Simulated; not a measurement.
# SnSrCa2S4, r2SCAN: a self-consistent calculation at fixed positions

Program: an electronic-structure code (development build), plane waves with its own PAW datasets. The cell is a known structure type with other elements put in, at an estimated volume, with no exact symmetry. It was generated, and needn't be a real material.

## Input

Lengths are in Å, energies in eV and positions fractional. Keys for the starting density, mixing and convergence are left out.

```yaml
crystal:
  lattice:
    - [-3.64043846, 3.56025533, 4.4307043]
    - [3.61577444, -3.58385611, 4.42981041]
    - [3.54201085, 3.48542851, -4.45055216]
  atoms:
    - { symbol: Sn, position: [0.037827, 0.04008, 0.031431] }
    - { symbol: Sr, position: [0.488876, 0.488818, 0.963101] }
    - { symbol: Ca, position: [0.25851, 0.713474, 0.50744] }
    - { symbol: Ca, position: [0.779796, 0.281756, 0.513907] }
    - { symbol: S, position: [0.052736, 0.988729, 0.403055] }
    - { symbol: S, position: [0.887189, 0.295784, 0.930912] }
    - { symbol: S, position: [0.647277, 0.677226, 0.592059] }
    - { symbol: S, position: [0.389466, 0.982956, 0.016123] }
kpoints:
  mp_grid: { grid: [4, 3, 4], shift: [0.5, 0.5, 0.0] }
magnetization:
  spin_polarized: false
scf:
  occupations: { method: fermi_dirac }
  lower_state_search: "off"
hamiltonian:
  pseudopotentials: { kind: paw }
  xc: r2scan
basis:
  ecutwfc: 500
```

## Result

- Free energy: -16870.7583 eV per cell, -2108.8448 eV per atom (its zero depends on the PAW datasets)
- Energy extrapolated to zero smearing: -16870.7086 eV per cell
- Valence electrons: 68
- k-points at the start of the run: 24
- Spin: not polarised

Electrons near each atom are the smooth valence density's integral over a sphere (radii in Å: Sn 1.40, Sr 1.40, Ca 1.40, S 1.32). The spheres may overlap, only waves up to 11 Å⁻¹ are summed, and the values aren't ionic charges.

| Atom | Electrons |
|---|---|
| Sn 1 | 12.36 |
| Sr 2 | 7.90 |
| Ca 3 | 8.56 |
| Ca 4 | 8.51 |
| S 5 | 5.35 |
| S 6 | 5.51 |
| S 7 | 5.39 |
| S 8 | 5.41 |

Long-wave Fourier components of the smooth valence density, as its integral over the cell times exp(-iG·r), in electrons:

| h k l | d, Å | Re | Im |
|---|---|---|---|
| 1 0 -1 | 5.583 | 6.49 | 0.97 |
| 0 1 0 | 5.551 | 6.68 | -2.86 |
| 0 1 -1 | 5.529 | 8.76 | -1.82 |
| 1 0 0 | 5.499 | 6.43 | -0.98 |
| 1 -1 0 | 5.091 | 4.28 | 1.13 |
| 0 0 1 | 4.952 | 3.50 | 1.78 |
| 1 1 -1 | 4.430 | -3.63 | -3.25 |
| 1 -1 -1 | 3.578 | 17.8 | 1.18 |
| 1 -1 1 | 3.522 | 13.4 | -3.53 |
| 2 0 -1 | 3.342 | 25.8 | 6.96 |
| 0 2 -1 | 3.342 | 23.5 | 6.37 |
| 1 1 -2 | 3.315 | 24.7 | -13.2 |
| 1 1 0 | 3.289 | 25.0 | -13.5 |
| 2 -1 -1 | 3.034 | 2.40 | 6.53 |

This state isn't known to be the ground state.
